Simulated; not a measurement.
# MgSnNi2, PBE: a self-consistent calculation at fixed positions

Program: an electronic-structure code (development build), plane waves with its own PAW datasets. The cell is strained, with displaced atoms. It was generated, and needn't be a real material.

## Input

Lengths are in Å, energies in eV and positions fractional. Keys for the starting density, mixing and convergence are left out.

```yaml
crystal:
  lattice:
    - [-0.09638, 3.12851, 3.161562]
    - [3.094428, -0.02593, 3.091112]
    - [3.071714, 3.035346, -0.003216]
  atoms:
    - { symbol: Mg, position: [0.508197, 0.478217, 0.492546] }
    - { symbol: Sn, position: [0.017275, 0.983685, 0.00631] }
    - { symbol: Ni, position: [0.22595, 0.232926, 0.276451] }
    - { symbol: Ni, position: [0.779344, 0.752406, 0.742371] }
kpoints:
  mp_grid: { grid: [5, 5, 5], shift: [0.0, 0.5, 0.0] }
magnetization:
  spin_polarized: false
scf:
  occupations: { method: fermi_dirac, width: 0.0483 }
  lower_state_search: "off"
hamiltonian:
  pseudopotentials: { kind: paw }
  xc: pbe
basis:
  ecutwfc: 420
```

## Result

- Free energy: -19628.4144 eV per cell, -4907.1036 eV per atom (its zero depends on the PAW datasets)
- Energy extrapolated to zero smearing: -19628.4036 eV per cell
- Valence electrons: 60
- k-points at the start of the run: 63
- Spin: not polarised

Electrons near each atom are the smooth valence density's integral over a sphere (radii in Å: Mg 1.40, Sn 1.40, Ni 1.38). The spheres may overlap, only waves up to 11 Å⁻¹ are summed, and the values aren't ionic charges.

| Atom | Electrons |
|---|---|
| Mg 1 | 9.17 |
| Sn 2 | 12.43 |
| Ni 3 | 17.63 |
| Ni 4 | 17.62 |

Long-wave Fourier components of the smooth valence density, as its integral over the cell times exp(-iG·r), in electrons:

| h k l | d, Å | Re | Im |
|---|---|---|---|
| 1 0 0 | 3.700 | 6.75 | -0.72 |
| 0 1 0 | 3.591 | 3.53 | -0.01 |
| 0 0 1 | 3.555 | -1.49 | -0.55 |
| 1 1 1 | 3.551 | -1.88 | -1.33 |
| 0 1 1 | 3.129 | -12.3 | 2.24 |
| 1 1 0 | 3.127 | -11.4 | -0.23 |
| 1 0 1 | 3.093 | -12.1 | 0.82 |
| 1 -1 0 | 2.242 | 34.6 | -3.83 |
| 1 0 -1 | 2.237 | 34.0 | -0.08 |
| 2 1 1 | 2.222 | 33.7 | -1.43 |
| 1 2 1 | 2.187 | 33.7 | 2.30 |
| 0 1 -1 | 2.176 | 33.7 | 3.68 |
| 1 1 2 | 2.159 | 33.8 | -1.39 |
| 1 -1 -1 | 1.921 | -4.88 | 0.48 |

This state isn't known to be the ground state.
